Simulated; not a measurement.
# S8Ti2In4, LDA: a self-consistent calculation at fixed positions

Program: an electronic-structure code (development build), plane waves with its own PAW datasets. The cell is a known structure type with other elements put in, at an estimated volume. It was generated, and needn't be a real material.

## Input

Lengths are in Å, energies in eV and positions fractional. Keys for the starting density, mixing and convergence are left out.

```yaml
crystal:
  lattice:
    - [1.91005409, 1.10277051, 12.25741345]
    - [-1.91005309, 3.30831153, 0.0]
    - [5.73016027, -1.10277051, -12.25741345]
  atoms:
    - { symbol: S, position: [0.418, 0.541, 0.041] }
    - { symbol: S, position: [0.918, 0.541, 0.541] }
    - { symbol: S, position: [0.088, 0.706, 0.206] }
    - { symbol: S, position: [0.588, 0.706, 0.706] }
    - { symbol: S, position: [0.244, 0.128, 0.628] }
    - { symbol: S, position: [0.744, 0.128, 0.128] }
    - { symbol: S, position: [0.08, 0.96, 0.96] }
    - { symbol: S, position: [0.58, 0.96, 0.46] }
    - { symbol: Ti, position: [0.292, 0.604, 0.104], spin: 1.0 }
    - { symbol: Ti, position: [0.792, 0.604, 0.604], spin: 1.0 }
    - { symbol: In, position: [0.332, 0.834, 0.834] }
    - { symbol: In, position: [0.832, 0.834, 0.334] }
    - { symbol: In, position: [0.374, 0.063, 0.563] }
    - { symbol: In, position: [0.874, 0.063, 0.063] }
kpoints:
  mp_grid: { grid: [3, 6, 3], shift: [0.5, 0.0, 0.5] }
magnetization:
  spin_polarized: true
scf:
  occupations: { method: fermi_dirac }
hamiltonian:
  pseudopotentials: { kind: paw }
  xc: lda
basis:
  ecutwfc: 420
```

## Result

- Free energy: -33694.8916 eV per cell, -2406.7780 eV per atom (its zero depends on the PAW datasets)
- Energy extrapolated to zero smearing: -33694.7521 eV per cell
- Valence electrons: 124
- k-points at the start of the run: 28 (the crystal's symmetry wasn't imposed)
- Spin: collinear, with every site's spin moment under 0.01 μB

Electrons near each atom are the smooth valence density's integral over a sphere (radii in Å: S 1.32, Ti 1.40, In 1.40). The spheres may overlap, only waves up to 11 Å⁻¹ are summed, and the values aren't ionic charges.

| Atom | Electrons |
|---|---|
| S 1 | 5.36 |
| S 2 | 5.36 |
| S 3 | 5.48 |
| S 4 | 5.48 |
| S 5 | 5.38 |
| S 6 | 5.38 |
| S 7 | 5.46 |
| S 8 | 5.46 |
| Ti 9 | 11.06 |
| Ti 10 | 11.06 |
| In 11 | 11.49 |
| In 12 | 11.49 |
| In 13 | 11.79 |
| In 14 | 11.79 |

Long-wave Fourier components of the smooth valence density, as its integral over the cell times exp(-iG·r), in electrons:

| h k l | d, Å | Re | Im |
|---|---|---|---|
| 1 0 -1 | 12.257 | -6.83 | 0.85 |
| 2 0 -2 | 6.129 | -5.67 | 1.25 |
| 3 0 -3 | 4.086 | -51.6 | -0.60 |
| 0 1 0 | 3.295 | 13.5 | 21.9 |
| 1 0 1 | 3.295 | 13.5 | -21.9 |
| 0 1 -2 | 3.295 | 13.5 | -21.9 |
| 1 1 -1 | 3.256 | 12.5 | 21.5 |
| 0 0 2 | 3.256 | 12.5 | -21.5 |
| 1 -1 1 | 3.256 | 12.5 | 21.5 |
| 1 -1 -1 | 3.113 | -18.1 | 31.0 |
| 2 0 0 | 3.113 | -18.1 | 31.0 |
| 1 1 -3 | 3.113 | -18.1 | 31.0 |
| 4 0 -4 | 3.064 | -5.47 | -0.54 |
| 2 1 -2 | 3.017 | 7.19 | 13.6 |

This state isn't known to be the ground state.
